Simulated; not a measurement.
# RbS2Cu2, a composed functional: a self-consistent calculation at fixed positions

Program: an electronic-structure code (development build), plane waves with its own PAW datasets. The cell is a known structure type with other elements put in, then strained and with its atoms displaced. It was generated, and needn't be a real material.

## Input

Lengths are in Å, energies in eV and positions fractional. Keys for the starting density, mixing and convergence are left out.

```yaml
crystal:
  lattice:
    - [-0.003892, 4.062086, -0.00326]
    - [4.048977, -0.003892, 0.007429]
    - [2.01042, 2.034417, -6.678829]
  atoms:
    - { symbol: Rb, position: [0.990434, 0.017885, 0.009414] }
    - { symbol: S, position: [0.353112, 0.344247, 0.246397] }
    - { symbol: S, position: [0.688985, 0.637381, 0.721355] }
    - { symbol: Cu, position: [0.703783, 0.185663, 0.525013], spin: 1.0 }
    - { symbol: Cu, position: [0.263327, 0.694416, 0.478638], spin: 1.0 }
kpoints:
  mp_grid: { grid: [3, 3, 2], shift: [0, 0, 0] }
magnetization:
  spin_polarized: true
scf:
  occupations: { method: fermi_dirac, width: 0.0783 }
hamiltonian:
  pseudopotentials: { kind: paw }
  xc: { preset: r2scan0, exx: 0.16 }
basis:
  ecutwfc: 500
```

## Result

The hybrid ran on the mesh above. Its free energy and density were then corrected to a 5×5×3 mesh, by adding the change that an r2SCAN run showed between the two meshes.

- Free energy: -18351.0659 eV per cell, -3670.2132 eV per atom (its zero depends on the PAW datasets)
- Valence electrons: 59
- k-points at the start of the run: 10
- Spin: collinear
- Total spin moment of the cell: about -0.8 μB

Electrons near each atom are the smooth valence density's integral over a sphere (radii in Å: Rb 1.40, S 1.32, Cu 1.40). The spheres may overlap, only waves up to 11 Å⁻¹ are summed, and the values aren't ionic charges. The spin moments are the program's own, from other spheres that don't overlap.

| Atom | Electrons | Spin moment, μB |
|---|---|---|
| Rb 1 | 7.50 | 0.00 |
| S 2 | 5.21 | -0.23 |
| S 3 | 5.27 | -0.23 |
| Cu 4 | 18.30 | -0.20 |
| Cu 5 | 18.26 | -0.21 |

Long-wave Fourier components of the smooth valence density, as its integral over the cell times exp(-iG·r), in electrons:

| h k l | d, Å | Re | Im |
|---|---|---|---|
| 0 0 1 | 6.681 | -28.7 | -0.15 |
| 1 0 1 | 3.888 | 0.59 | 0.34 |
| 1 0 0 | 3.885 | -4.12 | 0.18 |
| 0 1 0 | 3.879 | 1.74 | -0.57 |
| 0 1 1 | 3.871 | 3.39 | -0.44 |
| 0 0 2 | 3.340 | 27.8 | -2.50 |
| 1 0 2 | 3.004 | 10.5 | 0.25 |
| 0 1 -1 | 3.002 | 3.89 | -2.34 |
| 1 0 -1 | 2.999 | 18.2 | 0.49 |
| 0 1 2 | 2.991 | 0.54 | -2.62 |
| 1 -1 0 | 2.870 | -18.6 | 7.40 |
| 1 1 1 | 2.865 | -17.0 | -13.2 |
| 1 -1 1 | 2.641 | 30.0 | -7.35 |
| 1 1 0 | 2.634 | 25.6 | 12.4 |

This state isn't known to be the ground state.
